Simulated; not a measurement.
# Si2AgB4N4, a composed functional: a self-consistent calculation at fixed positions

Program: an electronic-structure code (development build), plane waves with its own PAW datasets. The cell is a stack of two films. It was generated, and needn't be a real material.

## Input

Lengths are in Å, energies in eV and positions fractional. Keys for the starting density, mixing and convergence are left out.

```yaml
crystal:
  lattice:
    - [5.173214, 0.051383, -0.098783]
    - [0.027445, 2.711735, -0.018105]
    - [-0.149841, -0.051417, 7.880308]
  atoms:
    - { symbol: Si, position: [0.795868, 0.917132, 0.339307] }
    - { symbol: Si, position: [0.221092, 0.903687, 0.34604] }
    - { symbol: Ag, position: [0.509176, 0.408197, 0.117294] }
    - { symbol: B, position: [0.483857, 0.845269, 0.641412] }
    - { symbol: B, position: [0.495826, 0.339416, 0.872536] }
    - { symbol: B, position: [0.003844, 0.341411, 0.568539] }
    - { symbol: B, position: [0.004407, 0.825138, 0.803063] }
    - { symbol: "N", position: [0.858064, 0.845049, 0.648058] }
    - { symbol: "N", position: [0.872207, 0.357545, 0.882142] }
    - { symbol: "N", position: [0.355601, 0.34222, 0.574617] }
    - { symbol: "N", position: [0.37203, 0.854412, 0.793868] }
kpoints:
  mp_grid: { grid: [4, 7, 3], shift: [0.0, 0.0, 0.5] }
magnetization:
  spin_polarized: false
scf:
  occupations: { method: fermi_dirac, width: 0.0216 }
  lower_state_search: "off"
hamiltonian:
  pseudopotentials: { kind: paw }
  xc: { exchange: r2scan, correlation: pbesol }
basis:
  ecutwfc: 500
```

## Result

- Free energy: -11061.2007 eV per cell, -1005.5637 eV per atom (its zero depends on the PAW datasets)
- Energy extrapolated to zero smearing: -11061.1987 eV per cell
- Valence electrons: 59
- k-points at the start of the run: 43
- Spin: not polarised

Electrons near each atom are the smooth valence density's integral over a sphere (radii in Å: Si 1.40, Ag 1.40, B 1.15, N 1.02). The spheres may overlap, only waves up to 11 Å⁻¹ are summed, and the values aren't ionic charges.

| Atom | Electrons |
|---|---|
| Si 1 | 3.50 |
| Si 2 | 3.47 |
| Ag 3 | 18.44 |
| B 4 | 4.24 |
| B 5 | 3.41 |
| B 6 | 3.12 |
| B 7 | 3.84 |
| N 8 | 5.30 |
| N 9 | 4.93 |
| N 10 | 5.17 |
| N 11 | 5.47 |

Long-wave Fourier components of the smooth valence density, as its integral over the cell times exp(-iG·r), in electrons:

| h k l | d, Å | Re | Im |
|---|---|---|---|
| 0 0 1 | 7.875 | 6.03 | 3.60 |
| 1 0 0 | 5.170 | -14.9 | 0.53 |
| 1 0 -1 | 4.399 | -11.7 | -6.04 |
| 1 0 1 | 4.248 | -10.4 | 12.5 |
| 0 0 2 | 3.938 | -2.42 | -12.3 |
| 1 0 -2 | 3.191 | -0.71 | -14.2 |
| 1 0 2 | 3.077 | -1.06 | 13.9 |
| 0 1 0 | 2.711 | -8.64 | -5.69 |
| 0 0 3 | 2.625 | -7.90 | -3.48 |
| 2 0 0 | 2.585 | 12.5 | 11.2 |
| 0 1 -1 | 2.574 | -2.21 | -12.0 |
| 0 1 1 | 2.554 | -13.5 | 1.71 |
| 2 0 -1 | 2.484 | 18.0 | 2.77 |
| 2 0 1 | 2.429 | -0.56 | -7.36 |

This state isn't known to be the ground state.
